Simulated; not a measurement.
# CuCd2P2O8S, PBE: a self-consistent calculation at fixed positions

Program: an electronic-structure code (development build), plane waves with its own PAW datasets. The cell is a crystal's, with a point defect. It was generated, and needn't be a real material.

## Input

Lengths are in Å, energies in eV and positions fractional. Keys for the starting density, mixing and convergence are left out.

```yaml
crystal:
  lattice:
    - [4.954182, -0.014358, 0.037695]
    - [1.962045, 5.562764, -0.172371]
    - [0.489702, 1.662308, 6.447296]
  atoms:
    - { symbol: Cu, position: [0.998453, 0.997305, 0.003866], spin: 1.0 }
    - { symbol: Cd, position: [0.309809, 0.277034, 0.30222] }
    - { symbol: Cd, position: [0.711892, 0.726059, 0.689891] }
    - { symbol: P, position: [0.385358, 0.329844, 0.804099] }
    - { symbol: P, position: [0.601642, 0.683599, 0.222902] }
    - { symbol: O, position: [0.79485, 0.400338, 0.341062] }
    - { symbol: O, position: [0.171546, 0.596726, 0.676374] }
    - { symbol: O, position: [0.327725, 0.703101, 0.14178] }
    - { symbol: O, position: [0.65994, 0.299404, 0.847965] }
    - { symbol: O, position: [0.231293, 0.211017, 0.014232] }
    - { symbol: O, position: [0.764715, 0.777055, 0.009472] }
    - { symbol: O, position: [0.392691, 0.133736, 0.646864] }
    - { symbol: O, position: [0.641753, 0.862587, 0.345738] }
    - { symbol: S, position: [0.067779, 0.883266, 0.446824] }
kpoints:
  mp_grid: { grid: [4, 4, 3], shift: [0.0, 0.5, 0.0] }
magnetization:
  spin_polarized: true
scf:
  occupations: { method: fermi_dirac }
hamiltonian:
  pseudopotentials: { kind: paw }
  xc: pbe
total_charge: 1
basis:
  ecutwfc: 420
```

## Result

- Free energy: -30089.7151 eV per cell, -2149.2654 eV per atom (its zero depends on the PAW datasets)
- Energy extrapolated to zero smearing: -30089.6565 eV per cell
- Valence electrons: 122
- k-points at the start of the run: 24
- Spin: collinear
- Total spin moment of the cell: about -0.1 μB

Electrons near each atom are the smooth valence density's integral over a sphere (radii in Å: Cu 1.40, Cd 1.40, P 1.39, O 0.95, S 1.32). The spheres may overlap, only waves up to 11 Å⁻¹ are summed, and the values aren't ionic charges. The spin moments are the program's own, from other spheres that don't overlap.

| Atom | Electrons | Spin moment, μB |
|---|---|---|
| Cu 1 | 18.44 | 0.52 |
| Cd 2 | 18.55 | 0.00 |
| Cd 3 | 18.63 | 0.00 |
| P 4 | 8.85 | 0.00 |
| P 5 | 9.02 | 0.00 |
| O 6 | 5.65 | 0.01 |
| O 7 | 5.74 | -0.04 |
| O 8 | 5.93 | 0.02 |
| O 9 | 6.05 | 0.02 |
| O 10 | 5.76 | 0.04 |
| O 11 | 5.77 | 0.07 |
| O 12 | 5.66 | -0.03 |
| O 13 | 5.82 | -0.07 |
| S 14 | 4.99 | -0.28 |

Long-wave Fourier components of the smooth valence density, as its integral over the cell times exp(-iG·r), in electrons:

| h k l | d, Å | Re | Im |
|---|---|---|---|
| 0 0 1 | 6.496 | 8.38 | -3.02 |
| 0 1 0 | 5.438 | 9.33 | 3.45 |
| 0 1 1 | 4.703 | -0.13 | -4.16 |
| 1 0 0 | 4.678 | -2.03 | 0.20 |
| 1 1 0 | 4.291 | -17.7 | 4.80 |
| 1 1 1 | 3.910 | 20.9 | -3.32 |
| 1 0 1 | 3.804 | -2.92 | -0.32 |
| 1 0 -1 | 3.788 | 33.7 | -1.69 |
| 0 1 -1 | 3.785 | 29.6 | -0.59 |
| 1 1 -1 | 3.323 | 23.3 | 0.84 |
| 0 0 2 | 3.248 | -8.26 | -0.76 |
| 0 1 2 | 3.101 | 49.0 | 1.24 |
| 1 -1 0 | 3.090 | 41.3 | -5.35 |
| 1 -1 -1 | 2.931 | 8.35 | 5.39 |

This state isn't known to be the ground state.
